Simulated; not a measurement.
# Sn8O15C, PBE: a self-consistent calculation at fixed positions

Program: an electronic-structure code (development build), plane waves with its own PAW datasets. The cell is a crystal's, with a point defect. It was generated, and needn't be a real material.

## Input

Lengths are in Å, energies in eV and positions fractional. Keys for the starting density, mixing and convergence are left out.

```yaml
crystal:
  lattice:
    - [4.76630208, 4.76630208, 0.0]
    - [-4.76630208, 4.76630208, 0.0]
    - [0.0, 0.0, 6.29151874]
  atoms:
    - { symbol: Sn, position: [0.0, 0.0, 0.0] }
    - { symbol: Sn, position: [0.0, 0.0, 0.5] }
    - { symbol: Sn, position: [0.5, 0.5, 0.0] }
    - { symbol: Sn, position: [0.5, 0.5, 0.5] }
    - { symbol: Sn, position: [0.5, 0.0, 0.25] }
    - { symbol: Sn, position: [0.5, 0.0, 0.75] }
    - { symbol: Sn, position: [0.0, 0.5, 0.25] }
    - { symbol: Sn, position: [0.0, 0.5, 0.75] }
    - { symbol: O, position: [0.304, 0.0, 0.0] }
    - { symbol: O, position: [0.304, 0.0, 0.5] }
    - { symbol: O, position: [0.804, 0.5, 0.0] }
    - { symbol: O, position: [0.804, 0.5, 0.5] }
    - { symbol: O, position: [0.696, 0.0, 0.0] }
    - { symbol: O, position: [0.696, 0.0, 0.5] }
    - { symbol: O, position: [0.196, 0.5, 0.0] }
    - { symbol: O, position: [0.196, 0.5, 0.5] }
    - { symbol: O, position: [0.5, 0.696, 0.25] }
    - { symbol: O, position: [0.5, 0.696, 0.75] }
    - { symbol: O, position: [0.0, 0.196, 0.25] }
    - { symbol: O, position: [0.0, 0.196, 0.75] }
    - { symbol: O, position: [0.5, 0.304, 0.25] }
    - { symbol: O, position: [0.5, 0.304, 0.75] }
    - { symbol: O, position: [0.0, 0.804, 0.25] }
    - { symbol: C, position: [0.0, 0.804, 0.75], spin: 2.0 }
kpoints:
  mp_grid: { grid: [3, 3, 3], shift: [0.5, 0.5, 0.0] }
magnetization:
  spin_polarized: true
scf:
  occupations: { method: fermi_dirac }
hamiltonian:
  pseudopotentials: { kind: paw }
  xc: pbe
basis:
  ecutwfc: 420
```

## Result

- Free energy: -56949.1325 eV per cell, -2372.8805 eV per atom (its zero depends on the PAW datasets)
- Energy extrapolated to zero smearing: -56949.0851 eV per cell
- Valence electrons: 206
- k-points at the start of the run: 8
- Spin: collinear

Electrons near each atom are the smooth valence density's integral over a sphere (radii in Å: Sn 1.40, O 0.95, C 1.06). The spheres may overlap, only waves up to 11 Å⁻¹ are summed, and the values aren't ionic charges. The spin moments are the program's own, from other spheres that don't overlap.

| Atom | Electrons | Spin moment, μB |
|---|---|---|
| Sn 1 | 12.90 | 0.00 |
| Sn 2 | 12.90 | 0.00 |
| Sn 3 | 12.77 | 0.00 |
| Sn 4 | 12.77 | 0.00 |
| Sn 5 | 12.77 | 0.00 |
| Sn 6 | 12.78 | 0.00 |
| Sn 7 | 12.77 | 0.00 |
| Sn 8 | 12.90 | 0.00 |
| O 9 | 5.78 | 0.00 |
| O 10 | 5.78 | 0.00 |
| O 11 | 5.79 | 0.00 |
| O 12 | 5.79 | 0.00 |
| O 13 | 5.78 | 0.00 |
| O 14 | 5.78 | 0.00 |
| O 15 | 5.79 | 0.00 |
| O 16 | 5.79 | 0.00 |
| O 17 | 5.79 | 0.00 |
| O 18 | 5.79 | 0.00 |
| O 19 | 5.78 | 0.00 |
| O 20 | 5.79 | 0.00 |
| O 21 | 5.78 | 0.00 |
| O 22 | 5.79 | 0.00 |
| O 23 | 5.79 | 0.01 |
| C 24 | 3.78 | 0.14 |

Long-wave Fourier components of the smooth valence density, as its integral over the cell times exp(-iG·r), in electrons:

| h k l | d, Å | Re | Im |
|---|---|---|---|
| 0 1 0 | 6.741 | -0.71 | -1.97 |
| 1 0 0 | 6.741 | -1.98 | 0.00 |
| 0 0 1 | 6.292 | 0.00 | -2.11 |
| 1 1 0 | 4.766 | -0.68 | -1.95 |
| 1 -1 0 | 4.766 | -0.68 | 1.95 |
| 0 1 1 | 4.599 | 2.11 | -0.74 |
| 0 1 -1 | 4.599 | -2.11 | 0.74 |
| 1 0 1 | 4.599 | 0.00 | -2.09 |
| 1 0 -1 | 4.599 | 0.00 | 2.09 |
| 1 1 1 | 3.799 | 2.04 | -0.73 |
| 1 1 -1 | 3.799 | -2.04 | 0.73 |
| 1 -1 1 | 3.799 | -2.04 | -0.73 |
| 1 -1 -1 | 3.799 | 2.04 | 0.73 |
| 0 2 0 | 3.370 | 80.1 | -1.39 |

This state isn't known to be the ground state.
